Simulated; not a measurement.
# Sr2NBr, a composed functional: a self-consistent calculation at fixed positions

Program: an electronic-structure code (development build), plane waves with its own PAW datasets. The cell is a slab in vacuum. It was generated, and needn't be a real material.

## Input

Lengths are in Å, energies in eV and positions fractional. Keys for the starting density, mixing and convergence are left out.

```yaml
crystal:
  lattice:
    - [3.858399, 0.0, 0.0]
    - [1.861223, -7.308123, 0.0]
    - [0.0, 0.0, 19.55044496]
  atoms:
    - { symbol: Sr, position: [0.398659, 0.329374, 0.4737091] }
    - { symbol: Sr, position: [0.187058, 0.724868, 0.56522729] }
    - { symbol: "N", position: [0.783659, 0.541385, 0.52030216] }
    - { symbol: Br, position: [0.051709, 0.004995, 0.43477271] }
kpoints:
  mp_grid: { grid: [5, 3, 1], shift: [0.5, 0.5, 0.0] }
magnetization:
  spin_polarized: false
scf:
  occupations: { method: fermi_dirac, width: 0.0372 }
  lower_state_search: "off"
hamiltonian:
  pseudopotentials: { kind: paw }
  xc: { exchange: { b88: 0.11, pbe: 0.89 }, correlation: lyp }
efield:
  axis: 3
  dipole_correction: true
basis:
  ecutwfc: 420
```

## Result

- Free energy: -10262.1205 eV per cell, -2565.5301 eV per atom (its zero depends on the PAW datasets)
- Energy extrapolated to zero smearing: -10262.1203 eV per cell
- Valence electrons: 32
- k-points at the start of the run: 8
- Spin: not polarised

Electrons near each atom are the smooth valence density's integral over a sphere (radii in Å: Sr 1.40, N 1.02, Br 1.40). The spheres may overlap, only waves up to 11 Å⁻¹ are summed, and the values aren't ionic charges.

| Atom | Electrons |
|---|---|
| Sr 1 | 8.02 |
| Sr 2 | 8.09 |
| N 3 | 4.59 |
| Br 4 | 6.07 |

Long-wave Fourier components of the smooth valence density, as its integral over the cell times exp(-iG·r), in electrons:

| h k l | d, Å | Re | Im |
|---|---|---|---|
| 0 0 1 | 19.550 | -29.8 | 0.12 |
| 0 0 2 | 9.775 | 24.1 | -0.14 |
| 0 1 0 | 7.308 | -4.03 | 2.06 |
| 0 1 1 | 6.846 | -0.16 | -4.55 |
| 0 1 -1 | 6.846 | 8.82 | 1.58 |
| 0 0 3 | 6.517 | -16.5 | 0.07 |
| 0 1 2 | 5.853 | 2.97 | 5.25 |
| 0 1 -2 | 5.853 | -13.1 | -5.32 |
| 0 0 4 | 4.888 | 8.93 | 0.08 |
| 0 1 3 | 4.864 | -4.15 | -4.19 |
| 0 1 -3 | 4.864 | 15.8 | 8.16 |
| 0 1 4 | 4.063 | 3.99 | 1.97 |
| 0 1 -4 | 4.063 | -16.5 | -9.49 |
| 0 0 5 | 3.910 | -2.85 | -0.34 |

This state isn't known to be the ground state.
